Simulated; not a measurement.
# Ge2BaAl2, a composed functional: a self-consistent calculation at fixed positions

Program: an electronic-structure code (development build), plane waves with its own PAW datasets. The cell is a known structure type with other elements put in, at an estimated volume, with no exact symmetry. It was generated, and needn't be a real material.

## Input

Lengths are in Å, energies in eV and positions fractional. Keys for the starting density, mixing and convergence are left out.

```yaml
crystal:
  lattice:
    - [-0.05425992, 4.04106443, -0.0159254]
    - [4.06107335, -0.05425992, 0.02683864]
    - [1.96026932, 2.01899953, -6.45534447]
  atoms:
    - { symbol: Ge, position: [0.435459, 0.344196, 0.275492] }
    - { symbol: Ge, position: [0.644571, 0.671521, 0.634706] }
    - { symbol: Ba, position: [0.009741, 0.970009, 0.997462] }
    - { symbol: Al, position: [0.765506, 0.219286, 0.51118] }
    - { symbol: Al, position: [0.195612, 0.684023, 0.471642] }
kpoints:
  mp_grid: { grid: [5, 5, 3], shift: [0.0, 0.0, 0.5] }
magnetization:
  spin_polarized: false
scf:
  occupations: { method: fermi_dirac }
  lower_state_search: "off"
hamiltonian:
  pseudopotentials: { kind: paw }
  xc: { exchange: { slater: 0.22, rpbe: 0.78 }, correlation: pbe }
basis:
  ecutwfc: 420
```

## Result

- Free energy: -15515.9110 eV per cell, -3103.1822 eV per atom (its zero depends on the PAW datasets)
- Energy extrapolated to zero smearing: -15515.8948 eV per cell
- Valence electrons: 44
- k-points at the start of the run: 38
- Spin: not polarised

Electrons near each atom are the smooth valence density's integral over a sphere (radii in Å: Ge 1.40, Ba 1.40, Al 1.40). The spheres may overlap, only waves up to 11 Å⁻¹ are summed, and the values aren't ionic charges.

| Atom | Electrons |
|---|---|
| Ge 1 | 13.29 |
| Ge 2 | 13.64 |
| Ba 3 | 7.39 |
| Al 4 | 2.79 |
| Al 5 | 2.74 |

Long-wave Fourier components of the smooth valence density, as its integral over the cell times exp(-iG·r), in electrons:

| h k l | d, Å | Re | Im |
|---|---|---|---|
| 0 0 1 | 6.460 | -7.13 | -3.19 |
| 0 1 0 | 3.888 | -6.82 | 1.45 |
| 1 0 1 | 3.864 | -0.56 | -0.52 |
| 0 1 1 | 3.859 | -6.58 | -1.65 |
| 1 0 0 | 3.847 | -11.6 | 4.15 |
| 0 0 2 | 3.230 | -5.70 | -6.64 |
| 0 1 -1 | 2.974 | 21.5 | -5.72 |
| 1 0 2 | 2.958 | 21.6 | 5.81 |
| 1 0 -1 | 2.935 | 17.9 | -9.02 |
| 0 1 2 | 2.935 | 19.4 | 9.90 |
| 1 -1 0 | 2.903 | 19.7 | -4.21 |
| 1 1 1 | 2.826 | 20.2 | -0.26 |
| 1 -1 1 | 2.663 | -9.97 | -1.70 |
| 1 -1 -1 | 2.633 | 1.83 | -0.25 |

This state isn't known to be the ground state.
